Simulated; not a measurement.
# NaBeH3Ru3Au3, r2SCAN: a self-consistent calculation at fixed positions

Program: an electronic-structure code (development build), plane waves with its own PAW datasets. The cell is a stack of two films. It was generated, and needn't be a real material.

## Input

Lengths are in Å, energies in eV and positions fractional. Keys for the starting density, mixing and convergence are left out.

```yaml
crystal:
  lattice:
    - [3.171004, 0.007957, -0.029174]
    - [0.007957, 3.303845, -0.014221]
    - [-0.119025, -0.05802, 13.147702]
  atoms:
    - { symbol: Na, position: [0.757568, 0.394478, 0.200297] }
    - { symbol: Be, position: [0.245326, 0.891744, 0.070052] }
    - { symbol: H, position: [0.224127, 0.868352, 0.202586] }
    - { symbol: H, position: [0.782608, 0.900592, 0.071525] }
    - { symbol: H, position: [0.248376, 0.377996, 0.065637] }
    - { symbol: Ru, position: [0.407845, 0.27573, 0.343525] }
    - { symbol: Ru, position: [0.434239, 0.261626, 0.563576] }
    - { symbol: Ru, position: [0.45039, 0.243605, 0.791871] }
    - { symbol: Au, position: [0.882824, 0.756908, 0.454572] }
    - { symbol: Au, position: [0.909168, 0.799456, 0.680375] }
    - { symbol: Au, position: [0.933072, 0.783216, 0.908345] }
kpoints:
  mp_grid: { grid: [6, 5, 2], shift: [0.0, 0.0, 0.5] }
magnetization:
  spin_polarized: false
scf:
  occupations: { method: gaussian, width: 0.041 }
  lower_state_search: "off"
hamiltonian:
  pseudopotentials: { kind: paw }
  xc: r2scan
basis:
  ecutwfc: 500
```

## Result

- Free energy: -58785.3764 eV per cell, -5344.1251 eV per atom (its zero depends on the PAW datasets)
- Energy extrapolated to zero smearing: -58785.3713 eV per cell
- Valence electrons: 119
- k-points at the start of the run: 30
- Spin: not polarised

Electrons near each atom are the smooth valence density's integral over a sphere (radii in Å: Na 1.40, Be 1.31, H 0.66, Ru 1.40, Au 1.40). The spheres may overlap, only waves up to 11 Å⁻¹ are summed, and the values aren't ionic charges.

| Atom | Electrons |
|---|---|
| Na 1 | 8.75 |
| Be 2 | 2.15 |
| H 3 | 0.63 |
| H 4 | 0.71 |
| H 5 | 0.68 |
| Ru 6 | 15.02 |
| Ru 7 | 15.08 |
| Ru 8 | 15.04 |
| Au 9 | 18.11 |
| Au 10 | 18.10 |
| Au 11 | 17.92 |

Long-wave Fourier components of the smooth valence density, as its integral over the cell times exp(-iG·r), in electrons:

| h k l | d, Å | Re | Im |
|---|---|---|---|
| 0 0 1 | 13.146 | -22.5 | 18.8 |
| 0 0 2 | 6.573 | -2.80 | 13.9 |
| 0 0 3 | 4.382 | -4.80 | 2.39 |
| 0 1 0 | 3.304 | 0.67 | 2.45 |
| 0 0 4 | 3.286 | -5.90 | 11.5 |
| 0 1 -1 | 3.211 | 12.5 | -5.81 |
| 0 1 1 | 3.198 | -11.0 | 15.3 |
| 1 0 0 | 3.171 | 3.92 | 12.6 |
| 1 0 -1 | 3.095 | 8.05 | -5.61 |
| 1 0 1 | 3.070 | 6.40 | 7.17 |
| 0 1 -2 | 2.962 | 6.34 | 14.0 |
| 0 1 2 | 2.942 | -0.40 | 16.8 |
| 1 0 -2 | 2.876 | 6.64 | 0.30 |
| 1 0 2 | 2.836 | 12.4 | 1.74 |

This state isn't known to be the ground state.
